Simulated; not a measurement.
# Gd2Zn6Ge3, PBE: a self-consistent calculation at fixed positions

Program: an electronic-structure code (development build), plane waves with its own PAW datasets. The cell is strained, with displaced atoms. It was generated, and needn't be a real material.

## Input

Lengths are in Å, energies in eV and positions fractional. Keys for the starting density, mixing and convergence are left out.

```yaml
crystal:
  lattice:
    - [3.768797, 6.443183, 0.072003]
    - [-3.791249, 6.456145, -0.027425]
    - [0.052759, 0.013657, 3.971273]
  atoms:
    - { symbol: Gd, position: [0.347526, 0.335837, 0.061252] }
    - { symbol: Gd, position: [0.679622, 0.683755, 0.095666] }
    - { symbol: Zn, position: [0.715697, 0.30525, 0.473403] }
    - { symbol: Zn, position: [0.335506, 0.992844, 0.533129] }
    - { symbol: Zn, position: [0.036294, 0.68234, 0.517389] }
    - { symbol: Ge, position: [0.413978, 0.586617, 0.419544] }
    - { symbol: Ge, position: [0.638022, 0.059554, 0.517712] }
    - { symbol: Ge, position: [0.004395, 0.381874, 0.504453] }
    - { symbol: Zn, position: [0.18887, 0.795009, 0.009852] }
    - { symbol: Zn, position: [0.797048, 0.006327, 0.05636] }
    - { symbol: Zn, position: [0.98479, 0.209309, 0.033555] }
kpoints:
  mp_grid: { grid: [3, 3, 5], shift: [0.5, 0.0, 0.5] }
magnetization:
  spin_polarized: false
scf:
  occupations: { method: fermi_dirac }
  lower_state_search: "off"
hamiltonian:
  pseudopotentials: { kind: paw }
  xc: pbe
basis:
  ecutwfc: 420
```

## Result

- Free energy: -51450.6309 eV per cell, -4677.3301 eV per atom (its zero depends on the PAW datasets)
- Energy extrapolated to zero smearing: -51449.7898 eV per cell
- Valence electrons: 150
- k-points at the start of the run: 23
- Spin: not polarised

Electrons near each atom are the smooth valence density's integral over a sphere (radii in Å: Gd 1.40, Zn 1.40, Ge 1.40). The spheres may overlap, only waves up to 11 Å⁻¹ are summed, and the values aren't ionic charges.

| Atom | Electrons |
|---|---|
| Gd 1 | 16.04 |
| Gd 2 | 15.95 |
| Zn 3 | 11.87 |
| Zn 4 | 11.19 |
| Zn 5 | 11.38 |
| Ge 6 | 13.36 |
| Ge 7 | 13.58 |
| Ge 8 | 13.27 |
| Zn 9 | 11.43 |
| Zn 10 | 11.88 |
| Zn 11 | 11.56 |

Long-wave Fourier components of the smooth valence density, as its integral over the cell times exp(-iG·r), in electrons:

| h k l | d, Å | Re | Im |
|---|---|---|---|
| 0 1 0 | 6.531 | -3.36 | -6.16 |
| 1 0 0 | 6.511 | -1.23 | 4.31 |
| 1 1 0 | 6.449 | 4.21 | 6.94 |
| 0 0 1 | 3.970 | -9.82 | -20.6 |
| 1 -1 0 | 3.779 | -9.79 | 14.0 |
| 1 2 0 | 3.743 | -1.93 | 12.6 |
| 2 1 0 | 3.732 | -3.65 | -11.9 |
| 1 0 1 | 3.430 | 11.0 | 5.03 |
| 0 1 -1 | 3.422 | 5.82 | -3.16 |
| 1 1 1 | 3.392 | 3.19 | -3.91 |
| 1 1 -1 | 3.370 | 3.58 | 4.74 |
| 0 1 1 | 3.364 | 9.19 | 13.4 |
| 1 0 -1 | 3.351 | 1.31 | -8.05 |
| 0 2 0 | 3.266 | -9.94 | -4.69 |

This state isn't known to be the ground state.
